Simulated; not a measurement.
# Pd6Sn4As2, r2SCAN: a self-consistent calculation at fixed positions

Program: an electronic-structure code (development build), plane waves with its own PAW datasets. The cell is a known structure type with other elements put in, then strained and with its atoms displaced. It was generated, and needn't be a real material.

## Input

Lengths are in Å, energies in eV and positions fractional. Keys for the starting density, mixing and convergence are left out.

```yaml
crystal:
  lattice:
    - [5.823632, 3.320258, 0.029867]
    - [5.807756, -3.29282, -0.072209]
    - [0.02074, -0.08641, -5.557955]
  atoms:
    - { symbol: Pd, position: [0.941146, 0.065107, 0.970077] }
    - { symbol: Pd, position: [0.044659, 0.934048, 0.470114] }
    - { symbol: Sn, position: [0.65883, 0.998103, 0.688919] }
    - { symbol: Sn, position: [0.335966, 0.026012, 0.193377] }
    - { symbol: Sn, position: [0.033773, 0.328514, 0.71056] }
    - { symbol: Sn, position: [0.993897, 0.636446, 0.202446] }
    - { symbol: As, position: [0.289538, 0.720067, 0.792947] }
    - { symbol: As, position: [0.711391, 0.288109, 0.299884] }
    - { symbol: Pd, position: [0.412399, 0.346581, 0.015314] }
    - { symbol: Pd, position: [0.591391, 0.680213, 0.504814] }
    - { symbol: Pd, position: [0.683737, 0.56475, 0.998908] }
    - { symbol: Pd, position: [0.321289, 0.435462, 0.495909] }
kpoints:
  mp_grid: { grid: [3, 3, 3], shift: [0.0, 0.0, 0.0] }
magnetization:
  spin_polarized: false
scf:
  occupations: { method: tetrahedron }
  lower_state_search: "off"
hamiltonian:
  pseudopotentials: { kind: paw }
  xc: r2scan
basis:
  ecutwfc: 500
```

## Result

- Free energy: -75802.5494 eV per cell, -6316.8791 eV per atom (its zero depends on the PAW datasets)
- Valence electrons: 194
- k-points at the start of the run: 14
- Spin: not polarised

Electrons near each atom are the smooth valence density's integral over a sphere (radii in Å: Pd 1.40, Sn 1.40, As 1.40). The spheres may overlap, only waves up to 11 Å⁻¹ are summed, and the values aren't ionic charges.

| Atom | Electrons |
|---|---|
| Pd 1 | 17.62 |
| Pd 2 | 17.66 |
| Sn 3 | 12.31 |
| Sn 4 | 12.28 |
| Sn 5 | 12.32 |
| Sn 6 | 12.39 |
| As 7 | 14.49 |
| As 8 | 14.55 |
| Pd 9 | 17.61 |
| Pd 10 | 17.50 |
| Pd 11 | 17.57 |
| Pd 12 | 17.62 |

Long-wave Fourier components of the smooth valence density, as its integral over the cell times exp(-iG·r), in electrons:

| h k l | d, Å | Re | Im |
|---|---|---|---|
| 1 1 0 | 5.816 | 27.8 | 1.32 |
| 1 0 0 | 5.759 | -5.69 | -0.31 |
| 0 1 0 | 5.735 | -11.4 | -1.63 |
| 0 0 1 | 5.556 | -0.34 | -1.12 |
| 0 1 1 | 4.053 | -10.1 | -10.7 |
| 1 0 -1 | 4.046 | -4.52 | 6.80 |
| 1 1 1 | 4.032 | 4.13 | -3.36 |
| 1 1 -1 | 4.002 | -1.64 | -5.73 |
| 1 0 1 | 3.953 | 6.06 | 7.68 |
| 0 1 -1 | 3.931 | 4.57 | -16.6 |
| 2 1 0 | 3.352 | 35.8 | 1.30 |
| 1 2 0 | 3.337 | 33.7 | -1.84 |
| 1 -1 0 | 3.305 | 24.3 | 2.53 |
| 2 2 0 | 2.908 | -9.27 | 6.49 |

This state isn't known to be the ground state.
